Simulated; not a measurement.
# Be6Tl2Pb2, PBE: a self-consistent calculation at fixed positions

Program: an electronic-structure code (development build), plane waves with its own PAW datasets. The cell is a known structure type with other elements put in, at an estimated volume. It was generated, and needn't be a real material.

## Input

Lengths are in Å, energies in eV and positions fractional. Keys for the starting density, mixing and convergence are left out.

```yaml
crystal:
  lattice:
    - [3.5089, 0.0, 0.0]
    - [1.75445, -5.646484, 0.0]
    - [0.0, 0.0, -8.995682]
  atoms:
    - { symbol: Be, position: [0.9224, 0.1552, 0.75] }
    - { symbol: Be, position: [0.0776, 0.8448, 0.25] }
    - { symbol: Tl, position: [0.2489, 0.5022, 0.75] }
    - { symbol: Tl, position: [0.7511, 0.4978, 0.25] }
    - { symbol: Be, position: [0.6436, 0.7128, 0.9435] }
    - { symbol: Be, position: [0.3564, 0.2872, 0.4435] }
    - { symbol: Be, position: [0.3564, 0.2872, 0.0565] }
    - { symbol: Be, position: [0.6436, 0.7128, 0.5565] }
    - { symbol: Pb, position: [0.0, 0.0, 0.0] }
    - { symbol: Pb, position: [0.0, 0.0, 0.5] }
kpoints:
  mp_grid: { grid: [5, 3, 2], shift: [0.0, 0.0, 0.0] }
magnetization:
  spin_polarized: false
scf:
  occupations: { method: fermi_dirac, width: 0.0216 }
  lower_state_search: "off"
hamiltonian:
  pseudopotentials: { kind: paw }
  xc: pbe
basis:
  ecutwfc: 420
```

## Result

- Free energy: -47246.9420 eV per cell, -4724.6942 eV per atom (its zero depends on the PAW datasets)
- Energy extrapolated to zero smearing: -47246.9398 eV per cell
- Valence electrons: 66
- k-points at the start of the run: 16
- Spin: not polarised

Electrons near each atom are the smooth valence density's integral over a sphere (radii in Å: Be 1.31, Tl 1.40, Pb 1.40). The spheres may overlap, only waves up to 11 Å⁻¹ are summed, and the values aren't ionic charges.

| Atom | Electrons |
|---|---|
| Be 1 | 1.71 |
| Be 2 | 1.71 |
| Tl 3 | 11.39 |
| Tl 4 | 11.39 |
| Be 5 | 1.62 |
| Be 6 | 1.62 |
| Be 7 | 1.62 |
| Be 8 | 1.62 |
| Pb 9 | 12.43 |
| Pb 10 | 12.43 |

Long-wave Fourier components of the smooth valence density, as its integral over the cell times exp(-iG·r), in electrons:

| h k l | d, Å | Re | Im |
|---|---|---|---|
| 0 1 0 | 5.646 | 1.94 | 0.00 |
| 0 1 1 | 4.782 | 0.13 | 0.00 |
| 0 1 -1 | 4.782 | -0.13 | 0.00 |
| 0 0 2 | 4.498 | 2.67 | 0.00 |
| 0 1 2 | 3.518 | 32.1 | 0.00 |
| 0 1 -2 | 3.518 | 32.1 | 0.00 |
| 1 0 0 | 3.351 | 16.4 | 0.00 |
| 1 1 0 | 3.351 | 16.4 | 0.00 |
| 1 0 1 | 3.140 | 13.3 | 0.00 |
| 1 0 -1 | 3.140 | -13.3 | 0.00 |
| 1 1 1 | 3.140 | -13.3 | 0.00 |
| 1 1 -1 | 3.140 | 13.3 | 0.00 |
| 0 2 0 | 2.823 | 25.1 | 0.00 |
| 0 2 1 | 2.694 | 1.17 | 0.00 |

This state isn't known to be the ground state.
